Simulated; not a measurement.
# Np2Sb2, PBE +U: a self-consistent calculation at fixed positions

Program: an electronic-structure code (development build), plane waves with its own PAW datasets. The cell is a known structure type with other elements put in, at an estimated volume. It was generated, and needn't be a real material.

## Input

Lengths are in Å, energies in eV and positions fractional. Keys for the starting density, mixing and convergence are left out.

```yaml
crystal:
  lattice:
    - [3.1605871, 3.1605871, 0.0]
    - [-3.1605871, 3.1605871, 0.0]
    - [0.0, 0.0, 6.32117419]
  atoms:
    - { symbol: Np, position: [0.0, 0.0, 0.0], spin: 4.0 }
    - { symbol: Np, position: [0.5, 0.5, 0.5], spin: 4.0 }
    - { symbol: Sb, position: [0.0, 0.0, 0.5] }
    - { symbol: Sb, position: [0.5, 0.5, 0.0] }
kpoints:
  mp_grid: { grid: [4, 4, 3], shift: [0.0, 0.0, 0.0] }
magnetization:
  spin_polarized: true
scf:
  occupations: { method: fermi_dirac, width: 0.0231 }
hamiltonian:
  pseudopotentials: { kind: paw }
  xc: pbe
  hubbard:
    projectors: all-electron-ortho-atomic
    sites: [{ species: Np, l: f, u_eff: 5.63 }]
basis:
  ecutwfc: 420
```

## Result

- Free energy: -42098.0161 eV per cell, -10524.5040 eV per atom (its zero depends on the PAW datasets)
- Energy extrapolated to zero smearing: -42098.0154 eV per cell
- Valence electrons: 60
- k-points at the start of the run: 26 (the crystal's symmetry wasn't imposed)
- Spin: collinear
- Total spin moment of the cell: about 7.9 μB

Electrons near each atom are the smooth valence density's integral over a sphere (radii in Å: Np 1.40, Sb 1.40). The spheres may overlap, only waves up to 11 Å⁻¹ are summed, and the values aren't ionic charges. The spin moments are the program's own, from other spheres that don't overlap.

| Atom | Electrons | Spin moment, μB |
|---|---|---|
| Np 1 | 12.02 | 3.85 |
| Np 2 | 12.02 | 3.85 |
| Sb 3 | 13.32 | -0.11 |
| Sb 4 | 13.32 | -0.11 |

Long-wave Fourier components of the smooth valence density, as the integral over the cell of the density times exp(-iG·r), in electrons:

| h k l | d, Å | Re | Im |
|---|---|---|---|
| 0 1 0 | 4.470 | -0.02 | 0.00 |
| 1 0 0 | 4.470 | 0.02 | 0.00 |
| 0 1 1 | 3.650 | -4.14 | 0.00 |
| 0 1 -1 | 3.650 | -4.14 | 0.00 |
| 1 0 1 | 3.650 | -4.14 | 0.00 |
| 1 0 -1 | 3.650 | -4.14 | 0.00 |
| 1 1 0 | 3.161 | 32.6 | 0.00 |
| 1 -1 0 | 3.161 | 32.6 | 0.00 |
| 0 0 2 | 3.161 | 32.6 | 0.00 |
| 0 2 0 | 2.235 | 21.1 | 0.00 |
| 2 0 0 | 2.235 | 21.1 | 0.00 |
| 1 1 2 | 2.235 | 21.1 | 0.00 |
| 1 1 -2 | 2.235 | 21.1 | 0.00 |
| 1 -1 2 | 2.235 | 21.1 | 0.00 |

This state isn't known to be the ground state. An open f shell has many self-consistent states, and a run often ends in a higher one.
